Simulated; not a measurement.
# AgP11PdZr2, a composed functional: a self-consistent calculation at fixed positions

Program: an electronic-structure code (development build), plane waves with its own PAW datasets. The cell is a known structure type with other elements put in, at an estimated volume. It was generated, and needn't be a real material.

## Input

Lengths are in Å, energies in eV and positions fractional. Keys for the starting density, mixing and convergence are left out.

```yaml
crystal:
  lattice:
    - [5.25702965, 3.93026412, 0.0]
    - [5.25702965, -3.93026412, 0.0]
    - [3.80787496, 0.0, -7.90160071]
  atoms:
    - { symbol: Ag, position: [0.0, 0.0, 0.0] }
    - { symbol: P, position: [0.233, 0.8, 0.6902] }
    - { symbol: P, position: [0.2, 0.767, 0.3098] }
    - { symbol: P, position: [0.767, 0.2, 0.3098] }
    - { symbol: P, position: [0.8, 0.233, 0.6902] }
    - { symbol: Pd, position: [0.0, 0.0, 0.5] }
    - { symbol: P, position: [0.2777, 0.2777, 0.8882] }
    - { symbol: P, position: [0.7223, 0.7223, 0.1118] }
    - { symbol: P, position: [0.3369, 0.6631, 0.0] }
    - { symbol: P, position: [0.6631, 0.3369, 0.0] }
    - { symbol: Zr, position: [0.5068, 0.5068, 0.7637] }
    - { symbol: Zr, position: [0.4932, 0.4932, 0.2363] }
    - { symbol: P, position: [0.2556, 0.2556, 0.3457] }
    - { symbol: P, position: [0.7444, 0.7444, 0.6543] }
    - { symbol: P, position: [0.5, 0.5, 0.5] }
kpoints:
  mp_grid: { grid: [3, 3, 3], shift: [0.0, 0.0, 0.5] }
magnetization:
  spin_polarized: false
scf:
  occupations: { method: gaussian, width: 0.0238 }
  lower_state_search: "off"
hamiltonian:
  pseudopotentials: { kind: paw }
  xc: { exchange: r2scan, correlation: pbe }
basis:
  ecutwfc: 500
```

## Result

- Free energy: -31312.1078 eV per cell, -2087.4739 eV per atom (its zero depends on the PAW datasets)
- Energy extrapolated to zero smearing: -31312.1069 eV per cell
- Valence electrons: 116
- k-points at the start of the run: 10
- Spin: not polarised

Electrons near each atom are the smooth valence density's integral over a sphere (radii in Å: Ag 1.40, P 1.39, Pd 1.40, Zr 1.40). The spheres may overlap, only waves up to 11 Å⁻¹ are summed, and the values aren't ionic charges.

| Atom | Electrons |
|---|---|
| Ag 1 | 17.98 |
| P 2 | 4.37 |
| P 3 | 4.37 |
| P 4 | 4.37 |
| P 5 | 4.37 |
| Pd 6 | 17.56 |
| P 7 | 4.43 |
| P 8 | 4.43 |
| P 9 | 4.54 |
| P 10 | 4.54 |
| Zr 11 | 11.39 |
| Zr 12 | 11.39 |
| P 13 | 4.38 |
| P 14 | 4.38 |
| P 15 | 4.52 |

Long-wave Fourier components of the smooth valence density, as its integral over the cell times exp(-iG·r), in electrons:

| h k l | d, Å | Re | Im |
|---|---|---|---|
| 0 0 1 | 7.902 | 2.56 | 0.00 |
| 0 1 0 | 6.049 | 6.81 | 0.00 |
| 1 0 0 | 6.049 | 6.81 | 0.00 |
| 0 1 1 | 5.612 | -4.61 | 0.00 |
| 1 0 1 | 5.612 | -4.61 | 0.00 |
| 1 1 1 | 5.171 | 3.11 | 0.00 |
| 1 1 0 | 4.736 | 58.1 | 0.00 |
| 0 1 -1 | 4.266 | -0.58 | 0.00 |
| 1 0 -1 | 4.266 | -0.58 | 0.00 |
| 1 1 2 | 4.008 | 11.0 | 0.00 |
| 0 0 2 | 3.951 | 12.0 | 0.00 |
| 1 -1 0 | 3.930 | 45.3 | 0.00 |
| 0 1 2 | 3.829 | 45.9 | 0.00 |
| 1 0 2 | 3.829 | 45.9 | 0.00 |

This state isn't known to be the ground state.
